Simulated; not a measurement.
# O8Li2Fe2P2, PBE: a self-consistent calculation at fixed positions

Program: an electronic-structure code (development build), plane waves with its own PAW datasets. The cell is disordered. It was generated, and needn't be a real material.

## Input

Lengths are in Å, energies in eV and positions fractional. Keys for the starting density, mixing and convergence are left out.

```yaml
crystal:
  lattice:
    - [5.169789, 0.32301, -0.52004]
    - [-0.378491, 5.206505, 0.504148]
    - [0.942132, -1.084966, 5.767495]
  atoms:
    - { symbol: O, position: [0.17575, 0.032606, 0.875936] }
    - { symbol: O, position: [0.587025, 0.927047, 0.15072] }
    - { symbol: O, position: [0.213914, 0.846567, 0.118299] }
    - { symbol: O, position: [0.74752, 0.033228, 0.881095] }
    - { symbol: Li, position: [0.984958, 0.678716, 0.43093] }
    - { symbol: Li, position: [0.941654, 0.220569, 0.182132] }
    - { symbol: Fe, position: [0.46071, 0.473511, 0.476348] }
    - { symbol: Fe, position: [0.818274, 0.454937, 0.806855] }
    - { symbol: P, position: [0.429891, 0.285079, 0.061868] }
    - { symbol: P, position: [0.119928, 0.133531, 0.553566] }
    - { symbol: O, position: [0.687574, 0.594392, 0.167638] }
    - { symbol: O, position: [0.489389, 0.153971, 0.712515] }
    - { symbol: O, position: [0.216149, 0.686728, 0.784326] }
    - { symbol: O, position: [0.546466, 0.811196, 0.723238] }
kpoints:
  mp_grid: { grid: [4, 4, 3], shift: [0.5, 0.0, 0.0] }
magnetization:
  spin_polarized: false
scf:
  occupations: { method: fermi_dirac }
  lower_state_search: "off"
hamiltonian:
  pseudopotentials: { kind: paw }
  xc: pbe
basis:
  ecutwfc: 420
```

## Result

- Free energy: -15390.8234 eV per cell, -1099.3445 eV per atom (its zero depends on the PAW datasets)
- Energy extrapolated to zero smearing: -15390.5628 eV per cell
- Valence electrons: 96
- k-points at the start of the run: 24
- Spin: not polarised

Electrons near each atom are the smooth valence density's integral over a sphere (radii in Å: O 0.95, Li 1.40, Fe 1.40, P 1.39). The spheres may overlap, only waves up to 11 Å⁻¹ are summed, and the values aren't ionic charges.

| Atom | Electrons |
|---|---|
| O 1 | 5.44 |
| O 2 | 5.31 |
| O 3 | 5.31 |
| O 4 | 5.38 |
| Li 5 | 2.69 |
| Li 6 | 2.81 |
| Fe 7 | 15.26 |
| Fe 8 | 15.17 |
| P 9 | 4.31 |
| P 10 | 4.27 |
| O 11 | 5.44 |
| O 12 | 5.44 |
| O 13 | 5.32 |
| O 14 | 5.35 |

Long-wave Fourier components of the smooth valence density, as its integral over the cell times exp(-iG·r), in electrons:

| h k l | d, Å | Re | Im |
|---|---|---|---|
| 0 0 1 | 5.908 | 6.36 | 18.6 |
| 0 1 0 | 5.218 | -9.44 | 0.85 |
| 1 0 0 | 5.199 | -16.2 | 5.58 |
| 0 1 -1 | 4.117 | 10.3 | 4.84 |
| 1 0 1 | 3.998 | 5.94 | 10.8 |
| 1 0 -1 | 3.814 | 14.6 | 4.29 |
| 0 1 1 | 3.733 | 20.0 | 1.64 |
| 1 -1 0 | 3.711 | -0.34 | -9.75 |
| 1 1 0 | 3.656 | 8.05 | -10.6 |
| 1 -1 1 | 3.301 | -10.2 | -17.0 |
| 1 1 -1 | 3.160 | -11.8 | -7.81 |
| 1 1 1 | 3.060 | -1.67 | -12.5 |
| 1 -1 -1 | 3.005 | -20.0 | 9.42 |
| 0 0 2 | 2.954 | -9.85 | 3.41 |

This state isn't known to be the ground state.
